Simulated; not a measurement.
# W2F2Au2, PBE0: a self-consistent calculation at fixed positions

Program: an electronic-structure code (development build), plane waves with its own PAW datasets. The cell is a known structure type with other elements put in, at an estimated volume. It was generated, and needn't be a real material.

## Input

Lengths are in Å, energies in eV and positions fractional. Keys for the starting density, mixing and convergence are left out.

```yaml
crystal:
  lattice:
    - [2.005374, 3.473409, 0.0]
    - [-2.005374, 3.473409, 0.0]
    - [0.0, 0.0, 6.378953]
  atoms:
    - { symbol: W, position: [0.6667, 0.6666, 0.47249] }
    - { symbol: W, position: [0.3334, 0.3333, 0.97249] }
    - { symbol: F, position: [0.0, 0.0, 0.2498] }
    - { symbol: F, position: [0.0, 0.0, 0.7498] }
    - { symbol: Au, position: [0.6667, 0.6666, 0.07] }
    - { symbol: Au, position: [0.3334, 0.3333, 0.57] }
kpoints:
  mp_grid: { grid: [3, 3, 2], shift: [0, 0, 0] }
magnetization:
  spin_polarized: false
scf:
  occupations: { method: cold, width: 0.0268 }
hamiltonian:
  pseudopotentials: { kind: paw }
  xc: pbe0
basis:
  ecutwfc: 420
```

## Result

The hybrid ran on the mesh above. Its free energy and density were then corrected to a 5×5×3 mesh, by adding the change that a PBE run showed between the two meshes.

- Free energy: -48667.9975 eV per cell, -8111.3329 eV per atom (its zero depends on the PAW datasets)
- Valence electrons: 80
- k-points at the start of the run: 8
- Spin: not polarised

Electrons near each atom are the smooth valence density's integral over a sphere (radii in Å: W 1.40, F 0.96, Au 1.40). The spheres may overlap, only waves up to 11 Å⁻¹ are summed, and the values aren't ionic charges.

| Atom | Electrons |
|---|---|
| W 1 | 12.58 |
| W 2 | 12.58 |
| F 3 | 6.68 |
| F 4 | 6.68 |
| Au 5 | 18.44 |
| Au 6 | 18.44 |

Long-wave Fourier components of the smooth valence density, as its integral over the cell times exp(-iG·r), in electrons:

| h k l | d, Å | Re | Im |
|---|---|---|---|
| 0 1 0 | 3.473 | -9.82 | -0.01 |
| 1 0 0 | 3.473 | -9.82 | 0.01 |
| 1 1 0 | 3.473 | -9.80 | 0.00 |
| 0 0 2 | 3.189 | 18.9 | -13.6 |
| 0 1 1 | 3.050 | 10.9 | 5.92 |
| 0 1 -1 | 3.050 | -10.9 | 5.91 |
| 1 0 1 | 3.050 | 10.9 | 5.91 |
| 1 0 -1 | 3.050 | -10.9 | 5.92 |
| 1 1 1 | 3.050 | -10.9 | -5.93 |
| 1 1 -1 | 3.050 | 10.9 | -5.93 |
| 0 1 2 | 2.349 | -20.0 | 5.02 |
| 0 1 -2 | 2.349 | -20.0 | -5.02 |
| 1 0 2 | 2.349 | -20.0 | 5.02 |
| 1 0 -2 | 2.349 | -20.0 | -5.02 |

This state isn't known to be the ground state.
